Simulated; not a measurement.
# W2Al2B2, r2SCAN: a self-consistent calculation at fixed positions

Program: an electronic-structure code (development build), plane waves with its own PAW datasets. The cell matches entry 4343329 of the Crystallography Open Database, at 1.044 times its volume per atom.

## Input

Lengths are in Å, energies in eV and positions fractional. Keys for the starting density, mixing and convergence are left out.

```yaml
crystal:
  lattice:
    - [3.247806, 0.0, 0.0]
    - [1.623903, -7.053296, 0.0]
    - [0.0, 0.0, -3.146768]
  atoms:
    - { symbol: W, position: [0.91002, 0.17996, 0.75] }
    - { symbol: W, position: [0.08998, 0.82004, 0.25] }
    - { symbol: Al, position: [0.30058, 0.39884, 0.25] }
    - { symbol: Al, position: [0.69942, 0.60116, 0.75] }
    - { symbol: B, position: [0.4645, 0.071, 0.25] }
    - { symbol: B, position: [0.5355, 0.929, 0.75] }
kpoints:
  mp_grid: { grid: [6, 3, 6], shift: [0.0, 0.5, 0.5] }
magnetization:
  spin_polarized: false
scf:
  occupations: { method: methfessel_paxton, width: 0.038 }
  lower_state_search: "off"
hamiltonian:
  pseudopotentials: { kind: paw }
  xc: r2scan
basis:
  ecutwfc: 500
```

## Result

- Free energy: -22190.3783 eV per cell, -3698.3964 eV per atom (its zero depends on the PAW datasets)
- Energy extrapolated to zero smearing: -22190.3783 eV per cell
- Valence electrons: 40
- k-points at the start of the run: 30
- Spin: not polarised

Electrons near each atom are the smooth valence density's integral over a sphere (radii in Å: W 1.40, Al 1.40, B 1.15). The spheres may overlap, only waves up to 11 Å⁻¹ are summed, and the values aren't ionic charges.

| Atom | Electrons |
|---|---|
| W 1 | 12.67 |
| W 2 | 12.67 |
| Al 3 | 2.50 |
| Al 4 | 2.50 |
| B 5 | 3.22 |
| B 6 | 3.22 |

Long-wave Fourier components of the smooth valence density, as its integral over the cell times exp(-iG·r), in electrons:

| h k l | d, Å | Re | Im |
|---|---|---|---|
| 0 1 0 | 7.053 | 11.5 | 0.00 |
| 0 2 0 | 3.527 | -8.43 | 0.00 |
| 1 0 0 | 3.165 | 9.92 | 0.00 |
| 1 1 0 | 3.165 | 9.92 | 0.00 |
| 0 1 1 | 2.874 | 11.0 | 0.00 |
| 0 1 -1 | 2.874 | -11.0 | 0.00 |
| 1 2 0 | 2.672 | -2.95 | 0.00 |
| 1 -1 0 | 2.672 | -2.95 | 0.00 |
| 0 3 0 | 2.351 | -9.57 | 0.00 |
| 0 2 1 | 2.348 | 6.74 | 0.00 |
| 0 2 -1 | 2.348 | -6.74 | 0.00 |
| 1 0 1 | 2.232 | -5.39 | 0.00 |
| 1 0 -1 | 2.232 | 5.39 | 0.00 |
| 1 1 1 | 2.232 | 5.39 | 0.00 |

This state isn't known to be the ground state.
